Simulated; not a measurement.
# Na5SCoO2, a composed functional: a self-consistent calculation at fixed positions

Program: an electronic-structure code (development build), plane waves with its own PAW datasets. The cell is disordered. It was generated, and needn't be a real material.

## Input

Lengths are in Å, energies in eV and positions fractional. Keys for the starting density, mixing and convergence are left out.

```yaml
crystal:
  lattice:
    - [5.230017, 0.826982, 0.492101]
    - [-0.901785, 5.988052, -0.69463]
    - [-0.817749, 0.498991, 5.742433]
  atoms:
    - { symbol: Na, position: [0.901323, 0.918311, 0.235911] }
    - { symbol: S, position: [0.601873, 0.084544, 0.889879] }
    - { symbol: Na, position: [0.917516, 0.310482, 0.61181] }
    - { symbol: Na, position: [0.060834, 0.794997, 0.740462] }
    - { symbol: Na, position: [0.265403, 0.52127, 0.194567] }
    - { symbol: Na, position: [0.410505, 0.08896, 0.449179] }
    - { symbol: Co, position: [0.549655, 0.655637, 0.601545] }
    - { symbol: O, position: [0.119018, 0.185008, 0.981142] }
    - { symbol: O, position: [0.338208, 0.399941, 0.792556] }
kpoints:
  mp_grid: { grid: [4, 3, 3], shift: [0.5, 0.0, 0.0] }
magnetization:
  spin_polarized: false
scf:
  occupations: { method: fermi_dirac, width: 0.1288 }
  lower_state_search: "off"
hamiltonian:
  pseudopotentials: { kind: paw }
  xc: { exchange: r2scan, correlation: pbesol }
basis:
  ecutwfc: 500
```

## Result

- Free energy: -14629.1926 eV per cell, -1625.4658 eV per atom (its zero depends on the PAW datasets)
- Energy extrapolated to zero smearing: -14628.9818 eV per cell
- Valence electrons: 80
- k-points at the start of the run: 18
- Spin: not polarised

Electrons near each atom are the smooth valence density's integral over a sphere (radii in Å: Na 1.40, S 1.32, Co 1.39, O 0.95). The spheres may overlap, only waves up to 11 Å⁻¹ are summed, and the values aren't ionic charges.

| Atom | Electrons |
|---|---|
| Na 1 | 8.29 |
| S 2 | 5.07 |
| Na 3 | 8.29 |
| Na 4 | 8.25 |
| Na 5 | 8.23 |
| Na 6 | 8.26 |
| Co 7 | 16.08 |
| O 8 | 5.39 |
| O 9 | 5.42 |

Long-wave Fourier components of the smooth valence density, as its integral over the cell times exp(-iG·r), in electrons:

| h k l | d, Å | Re | Im |
|---|---|---|---|
| 0 1 0 | 6.095 | -1.63 | 2.89 |
| 0 0 1 | 5.818 | -12.2 | 13.8 |
| 1 0 0 | 5.315 | -4.14 | -7.50 |
| 0 1 -1 | 4.225 | 5.86 | -0.29 |
| 0 1 1 | 4.193 | 2.82 | -15.5 |
| 1 -1 0 | 4.013 | 14.2 | 12.2 |
| 1 1 0 | 3.999 | 3.28 | 2.26 |
| 1 0 -1 | 3.991 | 15.4 | -2.86 |
| 1 0 1 | 3.860 | 9.60 | -11.7 |
| 1 1 -1 | 3.343 | -12.2 | 13.3 |
| 1 -1 -1 | 3.335 | 0.18 | 2.70 |
| 1 -1 1 | 3.272 | 4.70 | 0.80 |
| 1 1 1 | 3.250 | 14.0 | 20.1 |
| 0 2 0 | 3.047 | -2.72 | -6.90 |

This state isn't known to be the ground state.
